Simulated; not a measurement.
# Ta2As4, PBE: a self-consistent calculation at fixed positions

Program: an electronic-structure code (development build), plane waves with its own PAW datasets. The cell is a known structure type with other elements put in, then strained and with its atoms displaced. It was generated, and needn't be a real material.

## Input

Lengths are in Å, energies in eV and positions fractional. Keys for the starting density, mixing and convergence are left out.

```yaml
crystal:
  lattice:
    - [-0.024222, 3.351699, 0.0254]
    - [4.568254, -1.709125, 0.002856]
    - [-0.789513, 1.629578, -6.620298]
  atoms:
    - { symbol: Ta, position: [0.854483, 0.40774, 0.707485] }
    - { symbol: Ta, position: [0.132593, 0.592409, 0.301748] }
    - { symbol: As, position: [0.16645, 0.256339, 0.965477] }
    - { symbol: As, position: [0.888042, 0.743889, 0.031485] }
    - { symbol: As, position: [0.580678, 0.803037, 0.609053] }
    - { symbol: As, position: [0.404398, 0.199764, 0.39875] }
kpoints:
  mp_grid: { grid: [6, 4, 3], shift: [0.5, 0.5, 0.0] }
magnetization:
  spin_polarized: false
scf:
  occupations: { method: fermi_dirac }
  lower_state_search: "off"
hamiltonian:
  pseudopotentials: { kind: paw }
  xc: pbe
basis:
  ecutwfc: 420
```

## Result

- Free energy: -39291.0561 eV per cell, -6548.5094 eV per atom (its zero depends on the PAW datasets)
- Energy extrapolated to zero smearing: -39291.0454 eV per cell
- Valence electrons: 86
- k-points at the start of the run: 36
- Spin: not polarised

Electrons near each atom are the smooth valence density's integral over a sphere (radii in Å: Ta 1.40, As 1.40). The spheres may overlap, only waves up to 11 Å⁻¹ are summed, and the values aren't ionic charges.

| Atom | Electrons |
|---|---|
| Ta 1 | 11.55 |
| Ta 2 | 11.48 |
| As 3 | 14.46 |
| As 4 | 14.45 |
| As 5 | 14.38 |
| As 6 | 14.38 |

Long-wave Fourier components of the smooth valence density, as its integral over the cell times exp(-iG·r), in electrons:

| h k l | d, Å | Re | Im |
|---|---|---|---|
| 0 0 1 | 6.630 | -1.34 | 0.97 |
| 0 1 0 | 4.523 | -8.87 | -0.08 |
| 0 1 -1 | 3.964 | -2.79 | 0.05 |
| 0 1 1 | 3.544 | -2.74 | 0.28 |
| 0 0 2 | 3.315 | 12.6 | 0.83 |
| 1 -1 1 | 3.092 | 3.53 | -2.35 |
| 1 0 0 | 3.081 | 4.25 | -2.68 |
| 1 -1 0 | 3.054 | 6.59 | -2.84 |
| 1 0 1 | 3.005 | 10.5 | -2.53 |
| 0 1 -2 | 2.841 | -12.6 | 0.23 |
| 1 0 -1 | 2.622 | 32.6 | 0.19 |
| 1 -1 2 | 2.604 | 32.5 | -1.10 |
| 1 -1 -1 | 2.538 | 22.5 | -2.16 |
| 0 1 2 | 2.533 | 28.3 | -1.15 |

This state isn't known to be the ground state.
